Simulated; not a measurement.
# TlO4Cl, a composed functional: a self-consistent calculation at fixed positions

Program: an electronic-structure code (development build), plane waves with its own PAW datasets. The cell is a crystal's, with a point defect. It was generated, and needn't be a real material.

## Input

Lengths are in Å, energies in eV and positions fractional. Keys for the starting density, mixing and convergence are left out.

```yaml
crystal:
  lattice:
    - [-0.157136, 3.985899, 3.898633]
    - [3.461241, 0.125624, 3.615872]
    - [3.598863, 3.840761, -0.011998]
  atoms:
    - { symbol: Tl, position: [0.508367, 0.52159, 0.501861] }
    - { symbol: O, position: [0.007173, 0.01332, 0.028794] }
    - { symbol: Cl, position: [0.157965, 0.093723, 0.132576] }
    - { symbol: O, position: [0.61153, 0.12773, 0.117605] }
    - { symbol: O, position: [0.125975, 0.074645, 0.687845] }
    - { symbol: O, position: [0.086483, 0.64397, 0.14986] }
kpoints:
  mp_grid: { grid: [4, 5, 4], shift: [0.0, 0.5, 0.5] }
magnetization:
  spin_polarized: false
scf:
  occupations: { method: fermi_dirac }
  lower_state_search: "off"
hamiltonian:
  pseudopotentials: { kind: paw }
  xc:
    exchange: { pbe: { weight: 1.0, kappa: 0.651, mu: 0.2781 } }
    correlation: pbe
total_charge: 2
basis:
  ecutwfc: 420
```

## Result

- Free energy: -14889.8259 eV per cell, -2481.6376 eV per atom (its zero depends on the PAW datasets)
- Energy extrapolated to zero smearing: -14889.6993 eV per cell
- Valence electrons: 42
- k-points at the start of the run: 40
- Spin: not polarised

Electrons near each atom are the smooth valence density's integral over a sphere (radii in Å: Tl 1.40, O 0.95, Cl 1.28). The spheres may overlap, only waves up to 11 Å⁻¹ are summed, and the values aren't ionic charges.

| Atom | Electrons |
|---|---|
| Tl 1 | 10.73 |
| O 2 | 5.86 |
| Cl 3 | 6.80 |
| O 4 | 5.09 |
| O 5 | 5.31 |
| O 6 | 5.27 |

Long-wave Fourier components of the smooth valence density, as its integral over the cell times exp(-iG·r), in electrons:

| h k l | d, Å | Re | Im |
|---|---|---|---|
| 1 0 0 | 4.537 | 2.28 | -6.70 |
| 0 0 1 | 4.321 | 3.55 | -6.95 |
| 1 1 1 | 4.282 | 2.87 | 7.78 |
| 0 1 0 | 4.103 | 4.48 | -3.53 |
| 1 0 1 | 3.843 | 13.4 | -1.26 |
| 1 1 0 | 3.747 | 13.1 | -1.31 |
| 0 1 1 | 3.600 | 14.6 | -1.78 |
| 2 1 1 | 2.783 | 10.6 | -2.47 |
| 1 0 -1 | 2.706 | 8.49 | -0.29 |
| 1 -1 0 | 2.629 | 8.10 | -3.31 |
| 1 1 2 | 2.626 | 10.2 | -1.05 |
| 0 1 -1 | 2.593 | 8.82 | -2.67 |
| 1 2 1 | 2.498 | 9.42 | -1.89 |
| 2 0 1 | 2.364 | -4.23 | -5.89 |

This state isn't known to be the ground state.
